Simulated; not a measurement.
# Zr2Pd6Ge6, PBE: a self-consistent calculation at fixed positions

Program: an electronic-structure code (development build), plane waves with its own PAW datasets. The cell is a known structure type with other elements put in, at an estimated volume. It was generated, and needn't be a real material.

## Input

Lengths are in Å, energies in eV and positions fractional. Keys for the starting density, mixing and convergence are left out.

```yaml
crystal:
  lattice:
    - [3.8875, 0.0, 0.0]
    - [1.94375, -7.928045, 0.0]
    - [0.0, 0.0, -7.177096]
  atoms:
    - { symbol: Zr, position: [0.01166, 0.97668, 0.75] }
    - { symbol: Zr, position: [0.98834, 0.02332, 0.25] }
    - { symbol: Pd, position: [0.17553, 0.64894, 0.44708] }
    - { symbol: Pd, position: [0.82447, 0.35106, 0.94708] }
    - { symbol: Pd, position: [0.82447, 0.35106, 0.55292] }
    - { symbol: Pd, position: [0.17553, 0.64894, 0.05292] }
    - { symbol: Pd, position: [0.66047, 0.67906, 0.75] }
    - { symbol: Pd, position: [0.33953, 0.32094, 0.25] }
    - { symbol: Ge, position: [0.42602, 0.14796, 0.96752] }
    - { symbol: Ge, position: [0.57398, 0.85204, 0.46752] }
    - { symbol: Ge, position: [0.57398, 0.85204, 0.03248] }
    - { symbol: Ge, position: [0.42602, 0.14796, 0.53248] }
    - { symbol: Ge, position: [0.26196, 0.47608, 0.75] }
    - { symbol: Ge, position: [0.73804, 0.52392, 0.25] }
kpoints:
  mp_grid: { grid: [5, 3, 3], shift: [0.5, 0.5, 0.5] }
magnetization:
  spin_polarized: false
scf:
  occupations: { method: cold, width: 0.0101 }
  lower_state_search: "off"
hamiltonian:
  pseudopotentials: { kind: paw }
  xc: pbe
basis:
  ecutwfc: 420
```

## Result

- Free energy: -75982.4595 eV per cell, -5427.3185 eV per atom (its zero depends on the PAW datasets)
- Energy extrapolated to zero smearing: -75982.4594 eV per cell
- Valence electrons: 216
- k-points at the start of the run: 16
- Spin: not polarised

Electrons near each atom are the smooth valence density's integral over a sphere (radii in Å: Zr 1.40, Pd 1.40, Ge 1.40). The spheres may overlap, only waves up to 11 Å⁻¹ are summed, and the values aren't ionic charges.

| Atom | Electrons |
|---|---|
| Zr 1 | 10.00 |
| Zr 2 | 10.00 |
| Pd 3 | 17.51 |
| Pd 4 | 17.51 |
| Pd 5 | 17.51 |
| Pd 6 | 17.51 |
| Pd 7 | 17.57 |
| Pd 8 | 17.57 |
| Ge 9 | 13.36 |
| Ge 10 | 13.36 |
| Ge 11 | 13.36 |
| Ge 12 | 13.36 |
| Ge 13 | 13.21 |
| Ge 14 | 13.21 |

Long-wave Fourier components of the smooth valence density, as its integral over the cell times exp(-iG·r), in electrons:

| h k l | d, Å | Re | Im |
|---|---|---|---|
| 0 1 0 | 7.928 | -27.8 | 0.00 |
| 0 1 1 | 5.321 | -2.86 | 0.00 |
| 0 1 -1 | 5.321 | 2.86 | 0.00 |
| 0 2 0 | 3.964 | -10.6 | 0.00 |
| 1 0 0 | 3.776 | -15.6 | 0.00 |
| 1 1 0 | 3.776 | -15.6 | 0.00 |
| 0 0 2 | 3.588 | 18.7 | 0.00 |
| 0 2 1 | 3.470 | 2.04 | 0.00 |
| 0 2 -1 | 3.470 | -2.04 | 0.00 |
| 1 0 1 | 3.341 | -11.0 | 0.00 |
| 1 0 -1 | 3.341 | 11.0 | 0.00 |
| 1 1 1 | 3.341 | 11.0 | 0.00 |
| 1 1 -1 | 3.341 | -11.0 | 0.00 |
| 0 1 2 | 3.269 | 17.0 | 0.00 |

This state isn't known to be the ground state.
